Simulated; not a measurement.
# NiNb2S4, r2SCAN: a self-consistent calculation at fixed positions

Program: an electronic-structure code (development build), plane waves with its own PAW datasets. The cell is a known structure type with other elements put in, then strained and with its atoms displaced. It was generated, and needn't be a real material.

## Input

Lengths are in Å, energies in eV and positions fractional. Keys for the starting density, mixing and convergence are left out.

```yaml
crystal:
  lattice:
    - [0.000778, 3.524944, -0.010707]
    - [6.029549, 0.001347, 0.009765]
    - [-3.01362, 1.780412, -6.075752]
  atoms:
    - { symbol: Ni, position: [0.951684, 0.017224, 0.041244] }
    - { symbol: Nb, position: [0.211622, 0.74249, 0.481524] }
    - { symbol: Nb, position: [0.722559, 0.270036, 0.518574] }
    - { symbol: S, position: [0.306688, 0.971943, 0.253619] }
    - { symbol: S, position: [0.563775, 0.056813, 0.787378] }
    - { symbol: S, position: [0.849154, 0.471589, 0.22581] }
    - { symbol: S, position: [0.148136, 0.519338, 0.725456] }
kpoints:
  mp_grid: { grid: [5, 4, 3], shift: [0.5, 0.5, 0.5] }
magnetization:
  spin_polarized: false
scf:
  occupations: { method: fermi_dirac }
  lower_state_search: "off"
hamiltonian:
  pseudopotentials: { kind: paw }
  xc: r2scan
basis:
  ecutwfc: 500
```

## Result

- Free energy: -18601.6380 eV per cell, -2657.3769 eV per atom (its zero depends on the PAW datasets)
- Energy extrapolated to zero smearing: -18601.5574 eV per cell
- Valence electrons: 68
- k-points at the start of the run: 30
- Spin: not polarised

Electrons near each atom are the smooth valence density's integral over a sphere (radii in Å: Ni 1.38, Nb 1.40, S 1.32). The spheres may overlap, only waves up to 11 Å⁻¹ are summed, and the values aren't ionic charges.

| Atom | Electrons |
|---|---|
| Ni 1 | 17.51 |
| Nb 2 | 11.20 |
| Nb 3 | 11.39 |
| S 4 | 5.56 |
| S 5 | 5.33 |
| S 6 | 5.41 |
| S 7 | 5.61 |

Long-wave Fourier components of the smooth valence density, as its integral over the cell times exp(-iG·r), in electrons:

| h k l | d, Å | Re | Im |
|---|---|---|---|
| 0 0 1 | 6.065 | -4.24 | -4.40 |
| 0 1 -1 | 5.403 | 15.4 | 2.23 |
| 0 1 0 | 5.396 | 14.1 | -2.78 |
| 1 0 1 | 3.390 | 12.3 | -0.43 |
| 1 0 0 | 3.379 | 13.9 | 2.70 |
| 0 1 -2 | 3.361 | 15.0 | 2.89 |
| 0 1 1 | 3.356 | 17.7 | -5.91 |
| 1 1 0 | 3.044 | 21.9 | 4.01 |
| 1 -1 1 | 3.042 | 19.9 | 3.71 |
| 0 0 2 | 3.033 | 14.9 | -7.10 |
| 0 2 -1 | 3.015 | 23.3 | -0.24 |
| 1 -1 2 | 2.726 | 7.56 | -2.67 |
| 1 1 1 | 2.725 | -6.22 | -4.31 |
| 1 1 -1 | 2.715 | 6.92 | 4.81 |

This state isn't known to be the ground state.
